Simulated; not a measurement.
# Bi2Cd2I2S4, a composed functional: a self-consistent calculation at fixed positions

Program: an electronic-structure code (development build), plane waves with its own PAW datasets. The cell is a known structure type with other elements put in, then strained and with its atoms displaced. It was generated, and needn't be a real material.

## Input

Lengths are in Å, energies in eV and positions fractional. Keys for the starting density, mixing and convergence are left out.

```yaml
crystal:
  lattice:
    - [0.070622, 4.065093, -0.087579]
    - [6.608017, -1.917491, 0.069818]
    - [0.113439, 0.215564, -10.016686]
  atoms:
    - { symbol: Bi, position: [0.305971, 0.572515, 0.316556] }
    - { symbol: Bi, position: [0.706857, 0.409495, 0.68333] }
    - { symbol: Cd, position: [0.960121, 0.982531, 0.509514] }
    - { symbol: Cd, position: [0.986208, 0.99562, 0.996139] }
    - { symbol: I, position: [0.313849, 0.734967, 0.930952] }
    - { symbol: I, position: [0.595075, 0.280505, 0.08929] }
    - { symbol: S, position: [0.923801, 0.843825, 0.265776] }
    - { symbol: S, position: [0.016496, 0.133749, 0.738653] }
    - { symbol: S, position: [0.364741, 0.733586, 0.547503] }
    - { symbol: S, position: [0.654563, 0.269816, 0.43724] }
kpoints:
  mp_grid: { grid: [5, 3, 2], shift: [0.5, 0.5, 0.0] }
magnetization:
  spin_polarized: false
scf:
  occupations: { method: methfessel_paxton, width: 0.0143 }
  lower_state_search: "off"
hamiltonian:
  pseudopotentials: { kind: paw }
  xc: { exchange: { slater: 0.83, rpw86: 0.17 }, correlation: pbe }
basis:
  ecutwfc: 420
```

## Result

- Free energy: -58491.8029 eV per cell, -5849.1803 eV per atom (its zero depends on the PAW datasets)
- Energy extrapolated to zero smearing: -58491.8029 eV per cell
- Valence electrons: 128
- k-points at the start of the run: 16
- Spin: not polarised

Electrons near each atom are the smooth valence density's integral over a sphere (radii in Å: Bi 1.40, Cd 1.40, I 1.40, S 1.32). The spheres may overlap, only waves up to 11 Å⁻¹ are summed, and the values aren't ionic charges.

| Atom | Electrons |
|---|---|
| Bi 1 | 12.66 |
| Bi 2 | 12.62 |
| Cd 3 | 18.73 |
| Cd 4 | 18.74 |
| I 5 | 15.12 |
| I 6 | 15.06 |
| S 7 | 5.16 |
| S 8 | 5.20 |
| S 9 | 5.22 |
| S 10 | 5.14 |

Long-wave Fourier components of the smooth valence density, as its integral over the cell times exp(-iG·r), in electrons:

| h k l | d, Å | Re | Im |
|---|---|---|---|
| 0 0 1 | 10.010 | 5.50 | -0.72 |
| 0 1 0 | 6.640 | 14.8 | 1.91 |
| 0 1 1 | 5.550 | 6.86 | 3.33 |
| 0 1 -1 | 5.518 | 4.23 | -3.78 |
| 0 0 2 | 5.005 | 31.5 | -2.21 |
| 0 1 2 | 4.009 | 12.0 | 5.31 |
| 0 1 -2 | 3.985 | 59.3 | 5.93 |
| 1 0 0 | 3.921 | 12.0 | 2.62 |
| 1 -1 0 | 3.846 | 12.0 | -0.99 |
| 1 0 1 | 3.706 | -11.0 | -1.49 |
| 1 -1 1 | 3.638 | -4.68 | -8.15 |
| 1 0 -1 | 3.598 | -1.55 | -12.4 |
| 1 -1 -1 | 3.545 | -10.3 | -3.30 |
| 0 0 3 | 3.337 | 16.8 | 2.78 |

This state isn't known to be the ground state.
